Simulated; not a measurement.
# InPt, r2SCAN: a self-consistent calculation at fixed positions

Program: an electronic-structure code (development build), plane waves with its own PAW datasets. The system is an isolated atom, molecule or cluster in a periodic box.

## Input

Lengths are in Å, energies in eV and positions fractional. Keys for the starting density, mixing and convergence are left out.

```yaml
crystal:
  lattice:
    - [12.677074, 0.0, 0.0]
    - [0.0, 13.519954, 0.0]
    - [0.0, 0.0, 10.860704]
  atoms:
    - { symbol: In, position: [0.000225, 0.279544, 0.975907] }
    - { symbol: Pt, position: [0.84753, 0.127499, 0.961165] }
kpoints:
  mp_grid: { grid: [1, 1, 1], shift: [0.0, 0.0, 0.0] }
magnetization:
  spin_polarized: false
scf:
  occupations: { method: methfessel_paxton, width: 0.2206 }
  lower_state_search: "off"
hamiltonian:
  pseudopotentials: { kind: paw }
  xc: r2scan
basis:
  ecutwfc: 500
```

## Result

- Free energy: -18143.2502 eV per cell, -9071.6251 eV per atom (its zero depends on the PAW datasets)
- Energy extrapolated to zero smearing: -18143.2391 eV per cell
- Valence electrons: 31
- k-points at the start of the run: 1
- Spin: not polarised

Electrons near each atom are the smooth valence density's integral over a sphere (radii in Å: In 1.40, Pt 1.40). The spheres may overlap, only waves up to 11 Å⁻¹ are summed, and the values aren't ionic charges.

| Atom | Electrons |
|---|---|
| In 1 | 11.24 |
| Pt 2 | 16.67 |

Long-wave Fourier components of the smooth valence density, as its integral over the cell times exp(-iG·r), in electrons:

| h k l | d, Å | Re | Im |
|---|---|---|---|
| 0 1 0 | 13.520 | 10.0 | -24.9 |
| 1 0 0 | 12.677 | 22.5 | 14.4 |
| 0 0 1 | 10.861 | 29.0 | 6.04 |
| 1 1 0 | 9.248 | 14.8 | -9.02 |
| 1 -1 0 | 9.248 | -5.40 | 28.6 |
| 0 1 1 | 8.467 | 14.0 | -20.8 |
| 0 1 -1 | 8.467 | 4.57 | -25.8 |
| 1 0 1 | 8.248 | 17.7 | 17.5 |
| 1 0 -1 | 8.248 | 24.4 | 9.24 |
| 1 1 1 | 7.041 | 14.8 | -4.96 |
| 1 1 -1 | 7.041 | 12.6 | -12.2 |
| 1 -1 1 | 7.041 | -10.7 | 25.7 |
| 1 -1 -1 | 7.041 | 0.54 | 27.8 |
| 0 2 0 | 6.760 | -11.0 | -12.2 |

This state isn't known to be the ground state.
